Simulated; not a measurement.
# Re8B8, a composed functional: a self-consistent calculation at fixed positions

Program: an electronic-structure code (development build), plane waves with its own PAW datasets. The cell matches entry 1511506 of the Crystallography Open Database, at 0.967 times its volume per atom.

## Input

Lengths are in Å, energies in eV and positions fractional. Keys for the starting density, mixing and convergence are left out.

```yaml
crystal:
  lattice:
    - [-5.23322837, 5.23322837, 2.07677993]
    - [5.23322837, -5.23322837, 2.07677993]
    - [5.23322837, 5.23322837, -2.07677993]
  atoms:
    - { symbol: Re, position: [0.0031, 0.625, 0.3781] }
    - { symbol: Re, position: [0.625, 0.7469, 0.6219] }
    - { symbol: Re, position: [0.7469, 0.625, 0.1219] }
    - { symbol: Re, position: [0.625, 0.0031, 0.8781] }
    - { symbol: Re, position: [0.9969, 0.375, 0.6219] }
    - { symbol: Re, position: [0.375, 0.9969, 0.1219] }
    - { symbol: Re, position: [0.2531, 0.375, 0.8781] }
    - { symbol: Re, position: [0.375, 0.2531, 0.3781] }
    - { symbol: B, position: [0.576, 0.144, 0.432] }
    - { symbol: B, position: [0.144, 0.212, 0.568] }
    - { symbol: B, position: [0.212, 0.144, 0.068] }
    - { symbol: B, position: [0.144, 0.576, 0.932] }
    - { symbol: B, position: [0.424, 0.856, 0.568] }
    - { symbol: B, position: [0.856, 0.424, 0.068] }
    - { symbol: B, position: [0.788, 0.856, 0.932] }
    - { symbol: B, position: [0.856, 0.788, 0.432] }
kpoints:
  mp_grid: { grid: [5, 5, 3], shift: [0.5, 0.5, 0.5] }
magnetization:
  spin_polarized: true
scf:
  occupations: { method: fermi_dirac, width: 0.0119 }
hamiltonian:
  pseudopotentials: { kind: paw }
  xc: { exchange: b88, correlation: pbe }
basis:
  ecutwfc: 420
```

## Result

- Free energy: -88497.5896 eV per cell, -5531.0994 eV per atom (its zero depends on the PAW datasets)
- Energy extrapolated to zero smearing: -88497.5868 eV per cell
- Valence electrons: 144
- k-points at the start of the run: 24
- Spin: collinear, with every site's spin moment under 0.01 μB

Electrons near each atom are the smooth valence density's integral over a sphere (radii in Å: Re 1.40, B 1.15). The spheres may overlap, only waves up to 11 Å⁻¹ are summed, and the values aren't ionic charges.

| Atom | Electrons |
|---|---|
| Re 1 | 14.04 |
| Re 2 | 14.04 |
| Re 3 | 14.04 |
| Re 4 | 14.04 |
| Re 5 | 14.04 |
| Re 6 | 14.04 |
| Re 7 | 14.04 |
| Re 8 | 14.04 |
| B 9 | 3.28 |
| B 10 | 3.28 |
| B 11 | 3.28 |
| B 12 | 3.28 |
| B 13 | 3.28 |
| B 14 | 3.28 |
| B 15 | 3.28 |
| B 16 | 3.28 |

Long-wave Fourier components of the smooth valence density, as its integral over the cell times exp(-iG·r), in electrons:

| h k l | d, Å | Re | Im |
|---|---|---|---|
| 1 -1 1 | 5.233 | -49.6 | 0.00 |
| 1 -1 -1 | 5.233 | 49.6 | 0.00 |
| 0 1 0 | 3.861 | -6.74 | 0.00 |
| 0 1 -1 | 3.861 | 6.74 | 0.00 |
| 1 0 0 | 3.861 | -6.74 | 0.00 |
| 1 0 -1 | 3.861 | -6.74 | 0.00 |
| 0 0 2 | 3.700 | 12.4 | 0.00 |
| 2 -2 0 | 3.700 | 12.4 | 0.00 |
| 0 1 1 | 3.107 | 13.3 | 0.00 |
| 0 1 -2 | 3.107 | -13.3 | 0.00 |
| 1 0 1 | 3.107 | -13.3 | 0.00 |
| 1 0 -2 | 3.107 | -13.3 | 0.00 |
| 1 -2 0 | 3.107 | -13.3 | 0.00 |
| 1 -2 1 | 3.107 | -13.3 | 0.00 |

This state isn't known to be the ground state.
